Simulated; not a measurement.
# S2O8Co2, PBE +U: a self-consistent calculation at fixed positions

Program: an electronic-structure code (development build), plane waves with its own PAW datasets. The cell matches entry 2310569 of the Crystallography Open Database, at 1.026 times its volume per atom.

## Input

Lengths are in Å, energies in eV and positions fractional. Keys for the starting density, mixing and convergence are left out.

```yaml
crystal:
  lattice:
    - [8.74430884, 0.0, 0.0]
    - [0.0, 6.75742436, 0.0]
    - [-0.53401807, 0.0, 4.76085761]
  atoms:
    - { symbol: S, position: [0.32, 0.25, 0.98] }
    - { symbol: S, position: [0.68, 0.75, 0.02] }
    - { symbol: O, position: [0.38, 0.25, 0.71] }
    - { symbol: O, position: [0.62, 0.75, 0.29] }
    - { symbol: Co, position: [0.0, 0.0, 0.0] }
    - { symbol: Co, position: [0.0, 0.5, 0.0] }
    - { symbol: O, position: [0.15, 0.25, 0.92] }
    - { symbol: O, position: [0.85, 0.75, 0.08] }
    - { symbol: O, position: [0.38, 0.07, 0.12] }
    - { symbol: O, position: [0.62, 0.57, 0.88] }
    - { symbol: O, position: [0.62, 0.93, 0.88] }
    - { symbol: O, position: [0.38, 0.43, 0.12] }
kpoints:
  mp_grid: { grid: [2, 3, 4], shift: [0.5, 0.0, 0.5] }
magnetization:
  spin_polarized: true
scf:
  occupations: { method: fermi_dirac }
hamiltonian:
  pseudopotentials: { kind: paw }
  xc: pbe
  hubbard: { projectors: atomic, sites: [{ species: Co, l: d, u_eff: 5.91 }] }
basis:
  ecutwfc: 420
```

## Result

- Free energy: -16578.1856 eV per cell, -1381.5155 eV per atom (its zero depends on the PAW datasets)
- Energy extrapolated to zero smearing: -16578.1395 eV per cell
- Valence electrons: 94
- k-points at the start of the run: 8
- Spin: collinear
- Total spin moment of the cell: about 6.0 μB

Electrons near each atom are the smooth valence density's integral over a sphere (radii in Å: S 1.32, O 0.95, Co 1.39). The spheres may overlap, only waves up to 11 Å⁻¹ are summed, and the values aren't ionic charges. The spin moments are the program's own, from other spheres that don't overlap.

| Atom | Electrons | Spin moment, μB |
|---|---|---|
| S 1 | 10.50 | -0.01 |
| S 2 | 10.50 | -0.01 |
| O 3 | 5.83 | 0.28 |
| O 4 | 5.83 | 0.28 |
| Co 5 | 15.85 | 1.85 |
| Co 6 | 15.85 | 1.85 |
| O 7 | 5.93 | -0.01 |
| O 8 | 5.93 | -0.01 |
| O 9 | 5.83 | 0.21 |
| O 10 | 5.83 | 0.21 |
| O 11 | 5.83 | 0.21 |
| O 12 | 5.83 | 0.21 |

Long-wave Fourier components of the smooth valence density, as the integral over the cell of the density times exp(-iG·r), in electrons:

| h k l | d, Å | Re | Im |
|---|---|---|---|
| 1 0 0 | 8.690 | 8.82 | 0.00 |
| 1 1 0 | 5.334 | -30.5 | 0.00 |
| 1 -1 0 | 5.334 | 30.5 | 0.00 |
| 0 0 1 | 4.761 | 59.4 | 0.00 |
| 1 0 -1 | 4.386 | 20.0 | 0.00 |
| 2 0 0 | 4.345 | 22.9 | 0.00 |
| 1 0 1 | 3.992 | 23.5 | 0.00 |
| 0 1 1 | 3.892 | 9.58 | 0.00 |
| 0 1 -1 | 3.892 | -9.58 | 0.00 |
| 1 1 -1 | 3.679 | -14.6 | 0.00 |
| 1 -1 -1 | 3.679 | 14.6 | 0.00 |
| 2 1 0 | 3.655 | 13.2 | 0.00 |
| 2 -1 0 | 3.655 | -13.2 | 0.00 |
| 1 1 1 | 3.437 | -14.4 | 0.00 |

This state isn't known to be the ground state.
